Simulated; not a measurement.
# Ta2F6Ag2, r2SCAN: a self-consistent calculation at fixed positions

Program: an electronic-structure code (development build), plane waves with its own PAW datasets. The cell is a known structure type with other elements put in, then strained and with its atoms displaced. It was generated, and needn't be a real material.

## Input

Lengths are in Å, energies in eV and positions fractional. Keys for the starting density, mixing and convergence are left out.

```yaml
crystal:
  lattice:
    - [5.70179, -0.118157, -0.020836]
    - [-2.953222, 4.926423, 0.007026]
    - [0.050985, -3.248132, 4.957691]
  atoms:
    - { symbol: Ta, position: [0.986459, 0.974861, 0.990118] }
    - { symbol: Ta, position: [0.486875, 0.000228, 0.507129] }
    - { symbol: F, position: [0.809528, 0.50912, 0.750988] }
    - { symbol: F, position: [0.241527, 0.058017, 0.753318] }
    - { symbol: F, position: [0.720349, 0.952857, 0.753699] }
    - { symbol: F, position: [0.743926, 0.955759, 0.252036] }
    - { symbol: F, position: [0.201142, 0.50109, 0.262425] }
    - { symbol: F, position: [0.331051, 0.04595, 0.254119] }
    - { symbol: Ag, position: [0.2657, 0.516353, 0.743869] }
    - { symbol: Ag, position: [0.735893, 0.489292, 0.245764] }
kpoints:
  mp_grid: { grid: [4, 5, 4], shift: [0.0, 0.0, 0.0] }
magnetization:
  spin_polarized: false
scf:
  occupations: { method: fermi_dirac }
  lower_state_search: "off"
hamiltonian:
  pseudopotentials: { kind: paw }
  xc: r2scan
basis:
  ecutwfc: 500
```

## Result

- Free energy: -39952.4365 eV per cell, -3995.2436 eV per atom (its zero depends on the PAW datasets)
- Energy extrapolated to zero smearing: -39952.2771 eV per cell
- Valence electrons: 106
- k-points at the start of the run: 42
- Spin: not polarised

Electrons near each atom are the smooth valence density's integral over a sphere (radii in Å: Ta 1.40, F 0.96, Ag 1.40). The spheres may overlap, only waves up to 11 Å⁻¹ are summed, and the values aren't ionic charges.

| Atom | Electrons |
|---|---|
| Ta 1 | 11.43 |
| Ta 2 | 11.42 |
| F 3 | 6.82 |
| F 4 | 6.80 |
| F 5 | 6.79 |
| F 6 | 6.78 |
| F 7 | 6.77 |
| F 8 | 6.80 |
| Ag 9 | 17.96 |
| Ag 10 | 17.95 |

Long-wave Fourier components of the smooth valence density, as its integral over the cell times exp(-iG·r), in electrons:

| h k l | d, Å | Re | Im |
|---|---|---|---|
| 0 0 1 | 4.955 | -0.61 | 1.01 |
| 1 -1 0 | 4.754 | -0.24 | -0.96 |
| 0 1 -1 | 4.625 | 3.25 | 0.54 |
| 1 0 0 | 4.584 | -2.88 | 0.58 |
| 1 -1 1 | 4.143 | -1.78 | 1.49 |
| 0 1 0 | 4.067 | -2.05 | 1.86 |
| 1 0 -1 | 4.062 | -2.50 | 0.25 |
| 1 -1 -1 | 2.993 | 28.6 | -3.59 |
| 0 1 -2 | 2.955 | 27.9 | -1.25 |
| 1 0 1 | 2.936 | 28.1 | 4.85 |
| 1 -2 1 | 2.870 | 24.8 | 3.86 |
| 2 -1 0 | 2.849 | 25.7 | 2.80 |
| 1 1 -1 | 2.769 | 23.9 | -0.61 |
| 1 -1 2 | 2.550 | -0.15 | -0.20 |

This state isn't known to be the ground state.
